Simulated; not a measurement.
# Ir10P5, a composed functional: a self-consistent calculation at fixed positions

Program: an electronic-structure code (development build), plane waves with its own PAW datasets. The cell is a slab in vacuum. It was generated, and needn't be a real material.

## Input

Lengths are in Å, energies in eV and positions fractional. Keys for the starting density, mixing and convergence are left out.

```yaml
crystal:
  lattice:
    - [3.891641, 0.0, 0.0]
    - [-1.725998, 3.261983, 0.0]
    - [0.0, 0.0, 32.31009662]
  atoms:
    - { symbol: Ir, position: [0.258973, 0.706815, 0.26307566], spin: 0.56 }
    - { symbol: Ir, position: [0.64418, 0.364796, 0.36524748], spin: -0.56 }
    - { symbol: Ir, position: [0.103562, 0.104841, 0.46243467], spin: 0.56 }
    - { symbol: Ir, position: [0.45385, 0.679783, 0.56347312], spin: -0.56 }
    - { symbol: Ir, position: [0.78467, 0.452315, 0.65589749], spin: 0.56 }
    - { symbol: Ir, position: [0.999689, 0.078507, 0.3124632], spin: -0.56 }
    - { symbol: Ir, position: [0.303277, 0.683634, 0.41389148], spin: 0.56 }
    - { symbol: Ir, position: [0.721368, 0.371655, 0.50787349], spin: -0.56 }
    - { symbol: Ir, position: [0.09743, 0.008485, 0.61003271], spin: 0.56 }
    - { symbol: Ir, position: [0.480948, 0.769396, 0.71972137], spin: -0.56 }
    - { symbol: P, position: [0.30565, 0.692096, 0.33794671] }
    - { symbol: P, position: [0.757018, 0.374453, 0.44186521] }
    - { symbol: P, position: [0.060989, 0.03273, 0.53382749] }
    - { symbol: P, position: [0.448675, 0.750632, 0.6351768] }
    - { symbol: P, position: [0.759492, 0.360689, 0.73692434] }
kpoints:
  mp_grid: { grid: [5, 6, 1], shift: [0.5, 0.0, 0.0] }
magnetization:
  spin_polarized: true
scf:
  occupations: { method: fermi_dirac, width: 0.0127 }
  lower_state_search: "off"
hamiltonian:
  pseudopotentials: { kind: paw }
  xc: { exchange: { pbe: 0.13, rpw86: 0.87 }, correlation: pbe }
efield:
  axis: 3
  dipole_correction: true
basis:
  ecutwfc: 420
```

## Result

- Free energy: -123850.5468 eV per cell, -8256.7031 eV per atom (its zero depends on the PAW datasets)
- Valence electrons: 195
- Spin: collinear
- Total spin moment of the cell: about 0.5 μB

Electrons near each atom are the smooth valence density's integral over a sphere (radii in Å: Ir 1.40, P 1.39). The spheres may overlap, only waves up to 11 Å⁻¹ are summed, and the values aren't ionic charges. The spin moments are the program's own, from other spheres that don't overlap.

| Atom | Electrons | Spin moment, μB |
|---|---|---|
| Ir 1 | 15.74 | 0.26 |
| Ir 2 | 16.36 | 0.02 |
| Ir 3 | 16.85 | 0.01 |
| Ir 4 | 16.48 | 0.01 |
| Ir 5 | 16.51 | 0.00 |
| Ir 6 | 16.31 | 0.05 |
| Ir 7 | 16.65 | 0.01 |
| Ir 8 | 16.71 | 0.01 |
| Ir 9 | 16.71 | 0.00 |
| Ir 10 | 16.28 | 0.00 |
| P 11 | 5.99 | 0.00 |
| P 12 | 6.75 | 0.00 |
| P 13 | 5.93 | 0.00 |
| P 14 | 6.25 | 0.00 |
| P 15 | 5.41 | 0.00 |

Long-wave Fourier components of the smooth valence density, as its integral over the cell times exp(-iG·r), in electrons:

| h k l | d, Å | Re | Im |
|---|---|---|---|
| 0 0 1 | 32.310 | -124 | -5.27 |
| 0 0 2 | 16.155 | 2.38 | 1.76 |
| 0 0 3 | 10.770 | 35.1 | 3.71 |
| 0 0 4 | 8.078 | 1.32 | -1.55 |
| 0 0 5 | 6.462 | -16.3 | -4.84 |
| 0 0 6 | 5.385 | -6.00 | 7.59 |
| 0 0 7 | 4.616 | 10.8 | -6.59 |
| 0 0 8 | 4.039 | 9.63 | 3.57 |
| 0 0 9 | 3.590 | -12.1 | 2.90 |
| 1 0 0 | 3.440 | -3.93 | -7.84 |
| 1 0 1 | 3.421 | -16.8 | -10.6 |
| 1 0 -1 | 3.421 | 17.0 | 14.4 |
| 1 0 2 | 3.364 | 11.1 | 6.29 |
| 1 0 -2 | 3.364 | -3.51 | 0.05 |

This state isn't known to be the ground state.
